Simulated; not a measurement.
# Na2Pt4, PBEsol: a self-consistent calculation at fixed positions

Program: an electronic-structure code (development build), plane waves with its own PAW datasets. The cell is a crystal's, with a point defect. It was generated, and needn't be a real material.

## Input

Lengths are in Å, energies in eV and positions fractional. Keys for the starting density, mixing and convergence are left out.

```yaml
crystal:
  lattice:
    - [-0.007681, 3.665213, 3.678924]
    - [3.655444, -0.001212, 3.672455]
    - [3.658483, 3.661783, -0.004251]
  atoms:
    - { symbol: Na, position: [0.518421, 0.515189, 0.473399] }
    - { symbol: Pt, position: [0.004055, 0.50695, 0.49144] }
    - { symbol: Pt, position: [0.507604, 0.480604, 0.994244] }
    - { symbol: Pt, position: [0.482914, 0.992855, 0.486562] }
    - { symbol: Pt, position: [0.127456, 0.126036, 0.101296] }
    - { symbol: Na, position: [0.844976, 0.883659, 0.901313] }
kpoints:
  mp_grid: { grid: [4, 4, 4], shift: [0.0, 0.0, 0.5] }
magnetization:
  spin_polarized: false
scf:
  occupations: { method: methfessel_paxton, width: 0.0415 }
  lower_state_search: "off"
hamiltonian:
  pseudopotentials: { kind: paw }
  xc: pbesol
basis:
  ecutwfc: 420
```

## Result

- Free energy: -52485.5858 eV per cell, -8747.5976 eV per atom (its zero depends on the PAW datasets)
- Energy extrapolated to zero smearing: -52485.5853 eV per cell
- Valence electrons: 90
- k-points at the start of the run: 32
- Spin: not polarised

Electrons near each atom are the smooth valence density's integral over a sphere (radii in Å: Na 1.40, Pt 1.40). The spheres may overlap, only waves up to 11 Å⁻¹ are summed, and the values aren't ionic charges.

| Atom | Electrons |
|---|---|
| Na 1 | 9.02 |
| Pt 2 | 17.10 |
| Pt 3 | 17.12 |
| Pt 4 | 17.13 |
| Pt 5 | 16.70 |
| Na 6 | 8.50 |

Long-wave Fourier components of the smooth valence density, as its integral over the cell times exp(-iG·r), in electrons:

| h k l | d, Å | Re | Im |
|---|---|---|---|
| 1 0 0 | 4.242 | -7.35 | -4.00 |
| 0 0 1 | 4.236 | -3.92 | -6.51 |
| 0 1 0 | 4.232 | -5.89 | -4.54 |
| 1 1 1 | 4.230 | 19.8 | -0.54 |
| 1 1 0 | 3.678 | -6.74 | -7.22 |
| 1 0 1 | 3.664 | -4.17 | -2.83 |
| 0 1 1 | 3.661 | -1.85 | -8.57 |
| 1 0 -1 | 2.598 | 11.7 | 0.62 |
| 2 1 1 | 2.596 | -18.1 | -7.05 |
| 0 1 -1 | 2.595 | 12.1 | -3.70 |
| 1 -1 0 | 2.591 | 12.1 | -1.04 |
| 1 2 1 | 2.591 | -18.6 | -0.44 |
| 1 1 2 | 2.588 | -17.7 | -2.49 |
| 2 1 0 | 2.219 | -23.8 | 1.67 |

This state isn't known to be the ground state.
